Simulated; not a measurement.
# B2Co8Cd2, a composed functional: a self-consistent calculation at fixed positions

Program: an electronic-structure code (development build), plane waves with its own PAW datasets. The cell is a known structure type with other elements put in, at an estimated volume. It was generated, and needn't be a real material.

## Input

Lengths are in Å, energies in eV and positions fractional. Keys for the starting density, mixing and convergence are left out.

```yaml
crystal:
  lattice:
    - [2.527601, 4.377919, 0.0]
    - [-2.527591, 4.377919, 0.0]
    - [0.0, 0.0, 6.798274]
  atoms:
    - { symbol: B, position: [0.33333, 0.33333, 0.5] }
    - { symbol: B, position: [0.66667, 0.66666, 0.5] }
    - { symbol: Co, position: [0.5, 0.5, 0.256] }
    - { symbol: Co, position: [0.5, 0.0, 0.256] }
    - { symbol: Co, position: [0.0, 0.5, 0.256] }
    - { symbol: Co, position: [0.0, 0.5, 0.744] }
    - { symbol: Co, position: [0.5, 0.0, 0.744] }
    - { symbol: Co, position: [0.5, 0.5, 0.744] }
    - { symbol: Co, position: [0.33333, 0.33333, 0.0] }
    - { symbol: Co, position: [0.66667, 0.66666, 0.0] }
    - { symbol: Cd, position: [0.0, 0.0, 0.5] }
    - { symbol: Cd, position: [0.0, 0.0, 0.0] }
kpoints:
  mp_grid: { grid: [4, 4, 3], shift: [0.0, 0.0, 0.0] }
magnetization:
  spin_polarized: false
scf:
  occupations: { method: fermi_dirac }
  lower_state_search: "off"
hamiltonian:
  pseudopotentials: { kind: paw }
  xc: { exchange: r2scan, correlation: pbesol }
basis:
  ecutwfc: 500
```

## Result

- Free energy: -57946.8292 eV per cell, -4828.9024 eV per atom (its zero depends on the PAW datasets)
- Energy extrapolated to zero smearing: -57946.5068 eV per cell
- Valence electrons: 182
- k-points at the start of the run: 8
- Spin: not polarised

Electrons near each atom are the smooth valence density's integral over a sphere (radii in Å: B 1.15, Co 1.39, Cd 1.40). The spheres may overlap, only waves up to 11 Å⁻¹ are summed, and the values aren't ionic charges.

| Atom | Electrons |
|---|---|
| B 1 | 2.67 |
| B 2 | 2.67 |
| Co 3 | 17.06 |
| Co 4 | 17.06 |
| Co 5 | 17.06 |
| Co 6 | 17.06 |
| Co 7 | 17.06 |
| Co 8 | 17.06 |
| Co 9 | 17.17 |
| Co 10 | 17.17 |
| Cd 11 | 18.62 |
| Cd 12 | 18.70 |

Long-wave Fourier components of the smooth valence density, as its integral over the cell times exp(-iG·r), in electrons:

| h k l | d, Å | Re | Im |
|---|---|---|---|
| 0 0 1 | 6.798 | 23.1 | 0.00 |
| 1 1 0 | 4.378 | -13.3 | 0.00 |
| 0 1 0 | 4.378 | -13.3 | 0.00 |
| 1 0 0 | 4.378 | -13.3 | 0.00 |
| 1 1 1 | 3.681 | -11.0 | 0.00 |
| 1 1 -1 | 3.681 | -11.0 | 0.00 |
| 0 1 1 | 3.681 | -11.0 | 0.00 |
| 0 1 -1 | 3.681 | -11.0 | 0.00 |
| 1 0 1 | 3.681 | -11.0 | 0.00 |
| 1 0 -1 | 3.681 | -11.0 | 0.00 |
| 0 0 2 | 3.399 | -21.1 | 0.00 |
| 0 1 2 | 2.685 | 35.6 | 0.00 |
| 0 1 -2 | 2.685 | 35.6 | 0.00 |
| 1 1 2 | 2.685 | 35.6 | 0.00 |

This state isn't known to be the ground state.
